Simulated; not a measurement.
# Sn4Re4Sm2, PBE: a self-consistent calculation at fixed positions

Program: an electronic-structure code (development build), plane waves with its own PAW datasets. The cell is a known structure type with other elements put in, then strained and with its atoms displaced. It was generated, and needn't be a real material.

## Input

Lengths are in Å, energies in eV and positions fractional. Keys for the starting density, mixing and convergence are left out.

```yaml
crystal:
  lattice:
    - [4.508632, 0.015508, -0.009712]
    - [0.015508, 4.534965, 0.000903]
    - [-0.022863, 0.002126, 10.590742]
  atoms:
    - { symbol: Sn, position: [0.006662, 0.503343, 0.875976] }
    - { symbol: Sn, position: [0.502609, 0.007588, 0.122926] }
    - { symbol: Re, position: [0.99443, 0.492497, 0.627748] }
    - { symbol: Re, position: [0.507126, 0.992863, 0.369636] }
    - { symbol: Sm, position: [0.99144, 0.490383, 0.239794] }
    - { symbol: Sm, position: [0.498602, 0.998904, 0.762538] }
    - { symbol: Sn, position: [0.001724, 0.000476, 0.49646] }
    - { symbol: Sn, position: [0.496269, 0.501658, 0.500181] }
    - { symbol: Re, position: [0.993063, 0.004681, 0.001971] }
    - { symbol: Re, position: [0.500799, 0.501905, 0.997911] }
kpoints:
  mp_grid: { grid: [4, 4, 2], shift: [0.5, 0.0, 0.5] }
magnetization:
  spin_polarized: false
scf:
  occupations: { method: fermi_dirac }
  lower_state_search: "off"
hamiltonian:
  pseudopotentials: { kind: paw }
  xc: pbe
basis:
  ecutwfc: 420
```

## Result

- Free energy: -84044.6758 eV per cell, -8404.4676 eV per atom (its zero depends on the PAW datasets)
- Energy extrapolated to zero smearing: -84043.8192 eV per cell
- Valence electrons: 148
- k-points at the start of the run: 16
- Spin: not polarised

Electrons near each atom are the smooth valence density's integral over a sphere (radii in Å: Sn 1.40, Re 1.40, Sm 1.40). The spheres may overlap, only waves up to 11 Å⁻¹ are summed, and the values aren't ionic charges.

| Atom | Electrons |
|---|---|
| Sn 1 | 12.79 |
| Sn 2 | 12.80 |
| Re 3 | 13.80 |
| Re 4 | 13.82 |
| Sm 5 | 13.63 |
| Sm 6 | 13.62 |
| Sn 7 | 12.63 |
| Sn 8 | 12.63 |
| Re 9 | 13.68 |
| Re 10 | 13.68 |

Long-wave Fourier components of the smooth valence density, as its integral over the cell times exp(-iG·r), in electrons:

| h k l | d, Å | Re | Im |
|---|---|---|---|
| 0 0 1 | 10.591 | 3.43 | -0.38 |
| 0 0 2 | 5.295 | 21.5 | 0.86 |
| 0 1 0 | 4.535 | 0.01 | -1.07 |
| 1 0 0 | 4.508 | -0.03 | 1.36 |
| 0 1 1 | 4.169 | -0.19 | -8.92 |
| 0 1 -1 | 4.168 | 0.86 | 7.96 |
| 1 0 -1 | 4.155 | -1.58 | -7.26 |
| 1 0 1 | 4.142 | 0.85 | 7.50 |
| 0 0 3 | 3.530 | -1.62 | -0.23 |
| 0 1 2 | 3.445 | -1.78 | 3.86 |
| 0 1 -2 | 3.444 | 1.43 | -3.06 |
| 1 0 -2 | 3.440 | -0.38 | 3.26 |
| 1 0 2 | 3.425 | 0.67 | -3.90 |
| 1 1 0 | 3.208 | -18.3 | -0.86 |

This state isn't known to be the ground state.
